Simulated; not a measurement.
# Br3RbCa, Hartree-Fock: a self-consistent calculation at fixed positions

Program: an electronic-structure code (development build), plane waves with its own PAW datasets. The cell is a known structure type with other elements put in, at an estimated volume. It was generated, and needn't be a real material.

## Input

Lengths are in Å, energies in eV and positions fractional. Keys for the starting density, mixing and convergence are left out.

```yaml
crystal:
  lattice:
    - [5.227501, 0.0, 0.0]
    - [0.0, 5.227501, 0.0]
    - [0.0, 0.0, 5.227501]
  atoms:
    - { symbol: Br, position: [0.0, 0.5, 0.5] }
    - { symbol: Br, position: [0.5, 0.0, 0.5] }
    - { symbol: Br, position: [0.5, 0.5, 0.0] }
    - { symbol: Rb, position: [0.0, 0.0, 0.0] }
    - { symbol: Ca, position: [0.5, 0.5, 0.5] }
kpoints:
  mp_grid: { grid: [2, 2, 2], shift: [0, 0, 0] }
magnetization:
  spin_polarized: false
scf:
  occupations: { method: cold, width: 0.0252 }
hamiltonian:
  pseudopotentials: { kind: paw }
  xc: hf
basis:
  ecutwfc: 420
```

## Result

The hybrid ran on the mesh above. Its free energy and density were then corrected to a 4×4×4 mesh, by adding the change that a PBE run showed between the two meshes.

- Free energy: -13267.8363 eV per cell, -2653.5673 eV per atom (its zero depends on the PAW datasets)
- Valence electrons: 40
- k-points at the start of the run: 4
- Spin: not polarised

Electrons near each atom are the smooth valence density's integral over a sphere (radii in Å: Br 1.40, Rb 1.40, Ca 1.40). The spheres may overlap, only waves up to 11 Å⁻¹ are summed, and the values aren't ionic charges.

| Atom | Electrons |
|---|---|
| Br 1 | 6.31 |
| Br 2 | 6.31 |
| Br 3 | 6.31 |
| Rb 4 | 7.44 |
| Ca 5 | 8.69 |

Long-wave Fourier components of the smooth valence density, as its integral over the cell times exp(-iG·r), in electrons:

| h k l | d, Å | Re | Im |
|---|---|---|---|
| 0 0 1 | 5.228 | -6.53 | 0.00 |
| 0 1 0 | 5.228 | -6.53 | 0.00 |
| 1 0 0 | 5.228 | -6.53 | 0.00 |
| 0 1 1 | 3.696 | 7.64 | 0.00 |
| 0 1 -1 | 3.696 | 7.64 | 0.00 |
| 1 0 1 | 3.696 | 7.64 | 0.00 |
| 1 0 -1 | 3.696 | 7.64 | 0.00 |
| 1 1 0 | 3.696 | 7.64 | 0.00 |
| 1 -1 0 | 3.696 | 7.64 | 0.00 |
| 1 1 1 | 3.018 | 7.45 | 0.00 |
| 1 1 -1 | 3.018 | 7.45 | 0.00 |
| 1 -1 1 | 3.018 | 7.45 | 0.00 |
| 1 -1 -1 | 3.018 | 7.45 | 0.00 |
| 0 0 2 | 2.614 | 14.8 | 0.00 |

This state isn't known to be the ground state.
